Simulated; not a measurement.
# Ir2Ti6, PBE: a self-consistent calculation at fixed positions

Program: an electronic-structure code (development build), plane waves with its own PAW datasets. The cell matches entry 1537943 of the Crystallography Open Database, at 0.975 times its volume per atom.

## Input

Lengths are in Å, energies in eV and positions fractional. Keys for the starting density, mixing and convergence are left out.

```yaml
crystal:
  lattice:
    - [4.959734, 0.0, 0.0]
    - [0.0, 4.959734, 0.0]
    - [0.0, 0.0, 4.959734]
  atoms:
    - { symbol: Ir, position: [0.0, 0.0, 0.0] }
    - { symbol: Ir, position: [0.5, 0.5, 0.5] }
    - { symbol: Ti, position: [0.25, 0.0, 0.5] }
    - { symbol: Ti, position: [0.5, 0.75, 0.0] }
    - { symbol: Ti, position: [0.75, 0.0, 0.5] }
    - { symbol: Ti, position: [0.5, 0.25, 0.0] }
    - { symbol: Ti, position: [0.0, 0.5, 0.75] }
    - { symbol: Ti, position: [0.0, 0.5, 0.25] }
kpoints:
  mp_grid: { grid: [4, 4, 4], shift: [0.5, 0.5, 0.5] }
magnetization:
  spin_polarized: false
scf:
  occupations: { method: fermi_dirac }
  lower_state_search: "off"
hamiltonian:
  pseudopotentials: { kind: paw }
  xc: pbe
basis:
  ecutwfc: 420
```

## Result

- Free energy: -38873.3203 eV per cell, -4859.1650 eV per atom (its zero depends on the PAW datasets)
- Energy extrapolated to zero smearing: -38873.1534 eV per cell
- Valence electrons: 106
- k-points at the start of the run: 4
- Spin: not polarised

Electrons near each atom are the smooth valence density's integral over a sphere (radii in Å: Ir 1.40, Ti 1.40). The spheres may overlap, only waves up to 11 Å⁻¹ are summed, and the values aren't ionic charges.

| Atom | Electrons |
|---|---|
| Ir 1 | 16.12 |
| Ir 2 | 16.12 |
| Ti 3 | 11.21 |
| Ti 4 | 11.21 |
| Ti 5 | 11.21 |
| Ti 6 | 11.21 |
| Ti 7 | 11.21 |
| Ti 8 | 11.21 |

Long-wave Fourier components of the smooth valence density, as its integral over the cell times exp(-iG·r), in electrons:

| h k l | d, Å | Re | Im |
|---|---|---|---|
| 0 1 1 | 3.507 | 6.37 | 0.00 |
| 0 1 -1 | 3.507 | 6.37 | 0.00 |
| 1 0 1 | 3.507 | 6.37 | 0.00 |
| 1 0 -1 | 3.507 | 6.37 | 0.00 |
| 1 1 0 | 3.507 | 6.37 | 0.00 |
| 1 -1 0 | 3.507 | 6.37 | 0.00 |
| 0 0 2 | 2.480 | 28.3 | 0.00 |
| 0 2 0 | 2.480 | 28.3 | 0.00 |
| 2 0 0 | 2.480 | 28.3 | 0.00 |
| 0 1 2 | 2.218 | 21.8 | 0.00 |
| 0 1 -2 | 2.218 | 21.8 | 0.00 |
| 0 2 1 | 2.218 | -21.8 | 0.00 |
| 0 2 -1 | 2.218 | -21.8 | 0.00 |
| 1 0 2 | 2.218 | -21.8 | 0.00 |

This state isn't known to be the ground state.
